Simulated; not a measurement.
# Ni4Ca2, a composed functional: a self-consistent calculation at fixed positions

Program: an electronic-structure code (development build), plane waves with its own PAW datasets. The cell is a known structure type with other elements put in, at an estimated volume. It was generated, and needn't be a real material.

## Input

Lengths are in Å, energies in eV and positions fractional. Keys for the starting density, mixing and convergence are left out.

```yaml
crystal:
  lattice:
    - [0.0, 3.52399, 3.52399]
    - [3.52399, 0.0, 3.52399]
    - [3.52399, 3.52399, 0.0]
  atoms:
    - { symbol: Ni, position: [0.625, 0.625, 0.625], spin: 2.0 }
    - { symbol: Ni, position: [0.125, 0.625, 0.625], spin: 2.0 }
    - { symbol: Ni, position: [0.625, 0.625, 0.125], spin: 2.0 }
    - { symbol: Ni, position: [0.625, 0.125, 0.625], spin: -2.0 }
    - { symbol: Ca, position: [0.0, 0.0, 0.0] }
    - { symbol: Ca, position: [0.25, 0.25, 0.25] }
kpoints:
  mp_grid: { grid: [5, 5, 5], shift: [0, 0, 0] }
magnetization:
  spin_polarized: true
scf:
  occupations: { method: fermi_dirac, width: 0.02 }
hamiltonian:
  pseudopotentials: { kind: paw }
  xc:
    exchange: pbe
    correlation: pbe
    exx: [{ coeff: 0.361, omega: 0.795 }, { coeff: 0.054 }]
basis:
  ecutwfc: 420
```

## Result

- Free energy: -26985.1364 eV per cell, -4497.5227 eV per atom (its zero depends on the PAW datasets)
- Energy extrapolated to zero smearing: -26985.1357 eV per cell
- Valence electrons: 92
- k-points at the start of the run: 19
- Spin: collinear
- Total spin moment of the cell: about 1.5 μB

Electrons near each atom are the smooth valence density's integral over a sphere (radii in Å: Ni 1.38, Ca 1.40). The spheres may overlap, only waves up to 11 Å⁻¹ are summed, and the values aren't ionic charges. The spin moments are the program's own, from other spheres that don't overlap.

| Atom | Electrons | Spin moment, μB |
|---|---|---|
| Ni 1 | 17.81 | 0.73 |
| Ni 2 | 17.81 | 0.73 |
| Ni 3 | 17.81 | 0.73 |
| Ni 4 | 17.92 | -0.10 |
| Ca 5 | 8.56 | -0.07 |
| Ca 6 | 8.56 | -0.07 |

Long-wave Fourier components of the smooth valence density, as its integral over the cell times exp(-iG·r), in electrons:

| h k l | d, Å | Re | Im |
|---|---|---|---|
| 0 0 1 | 4.069 | -14.8 | 14.8 |
| 0 1 0 | 4.069 | -14.7 | 14.7 |
| 1 0 0 | 4.069 | -14.8 | 14.8 |
| 1 1 1 | 4.069 | -14.8 | -14.8 |
| 0 1 1 | 3.524 | 0.00 | 0.05 |
| 1 0 1 | 3.524 | 0.00 | -0.05 |
| 1 1 0 | 3.524 | 0.00 | 0.05 |
| 0 1 -1 | 2.492 | 9.30 | 0.00 |
| 1 0 -1 | 2.492 | 9.43 | 0.00 |
| 1 1 2 | 2.492 | 9.43 | 0.00 |
| 1 -1 0 | 2.492 | 9.30 | 0.00 |
| 1 2 1 | 2.492 | 9.30 | 0.00 |
| 2 1 1 | 2.492 | 9.43 | 0.00 |
| 0 1 2 | 2.125 | 19.5 | 19.5 |

This state isn't known to be the ground state.
